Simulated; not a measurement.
# Ca2O10RbTa3, PBE: a self-consistent calculation at fixed positions

Program: an electronic-structure code (development build), plane waves with its own PAW datasets. The cell is disordered. It was generated, and needn't be a real material.

## Input

Lengths are in Å, energies in eV and positions fractional. Keys for the starting density, mixing and convergence are left out.

```yaml
crystal:
  lattice:
    - [6.761841, 0.834211, 0.565473]
    - [-0.84591, 6.347409, -0.07521]
    - [0.872402, -0.907584, 5.833043]
  atoms:
    - { symbol: Ca, position: [0.14333, 0.249825, 0.768744] }
    - { symbol: Ca, position: [0.748555, 0.518681, 0.783077] }
    - { symbol: O, position: [0.59931, 0.224717, 0.971301] }
    - { symbol: O, position: [0.040414, 0.617817, 0.11691] }
    - { symbol: O, position: [0.67074, 0.867733, 0.687826] }
    - { symbol: O, position: [0.807724, 0.694262, 0.441296] }
    - { symbol: O, position: [0.349444, 0.329505, 0.065432] }
    - { symbol: O, position: [0.7735, 0.517433, 0.189196] }
    - { symbol: O, position: [0.495498, 0.542625, 0.141409] }
    - { symbol: O, position: [0.36127, 0.857984, 0.559027] }
    - { symbol: O, position: [0.07765, 0.66067, 0.826244] }
    - { symbol: O, position: [0.562419, 0.691081, 0.388829] }
    - { symbol: Rb, position: [0.340386, 0.899725, 0.047175] }
    - { symbol: Ta, position: [0.81313, 0.913445, 0.14789] }
    - { symbol: Ta, position: [0.022332, 0.320244, 0.312855] }
    - { symbol: Ta, position: [0.530955, 0.29844, 0.396433] }
kpoints:
  mp_grid: { grid: [3, 3, 3], shift: [0.5, 0.0, 0.0] }
magnetization:
  spin_polarized: false
scf:
  occupations: { method: fermi_dirac }
  lower_state_search: "off"
hamiltonian:
  pseudopotentials: { kind: paw }
  xc: pbe
basis:
  ecutwfc: 420
```

## Result

- Free energy: -42339.3806 eV per cell, -2646.2113 eV per atom (its zero depends on the PAW datasets)
- Energy extrapolated to zero smearing: -42339.1578 eV per cell
- Valence electrons: 128
- k-points at the start of the run: 14
- Spin: not polarised

Electrons near each atom are the smooth valence density's integral over a sphere (radii in Å: Ca 1.40, O 0.95, Rb 1.40, Ta 1.40). The spheres may overlap, only waves up to 11 Å⁻¹ are summed, and the values aren't ionic charges.

| Atom | Electrons |
|---|---|
| Ca 1 | 8.47 |
| Ca 2 | 8.63 |
| O 3 | 5.41 |
| O 4 | 5.45 |
| O 5 | 5.36 |
| O 6 | 5.45 |
| O 7 | 5.48 |
| O 8 | 5.53 |
| O 9 | 5.48 |
| O 10 | 5.33 |
| O 11 | 5.40 |
| O 12 | 5.40 |
| Rb 13 | 7.57 |
| Ta 14 | 10.66 |
| Ta 15 | 10.83 |
| Ta 16 | 10.74 |

Long-wave Fourier components of the smooth valence density, as its integral over the cell times exp(-iG·r), in electrons:

| h k l | d, Å | Re | Im |
|---|---|---|---|
| 1 0 0 | 6.686 | -6.15 | 14.4 |
| 0 1 0 | 6.295 | -17.3 | 1.55 |
| 0 0 1 | 5.739 | 9.32 | -17.9 |
| 1 0 1 | 4.887 | 13.0 | -2.37 |
| 0 1 -1 | 4.691 | 2.84 | -7.65 |
| 1 1 0 | 4.649 | -16.9 | -4.94 |
| 1 -1 0 | 4.521 | 7.14 | -7.46 |
| 1 -1 1 | 4.142 | -0.59 | -12.9 |
| 1 0 -1 | 3.966 | -2.38 | -7.67 |
| 0 1 1 | 3.900 | -3.94 | 4.49 |
| 1 1 1 | 3.629 | 8.40 | 7.79 |
| 1 1 -1 | 3.596 | -1.16 | 19.0 |
| 2 0 0 | 3.343 | 1.96 | -5.37 |
| 2 0 1 | 3.193 | 8.68 | -12.6 |

This state isn't known to be the ground state.
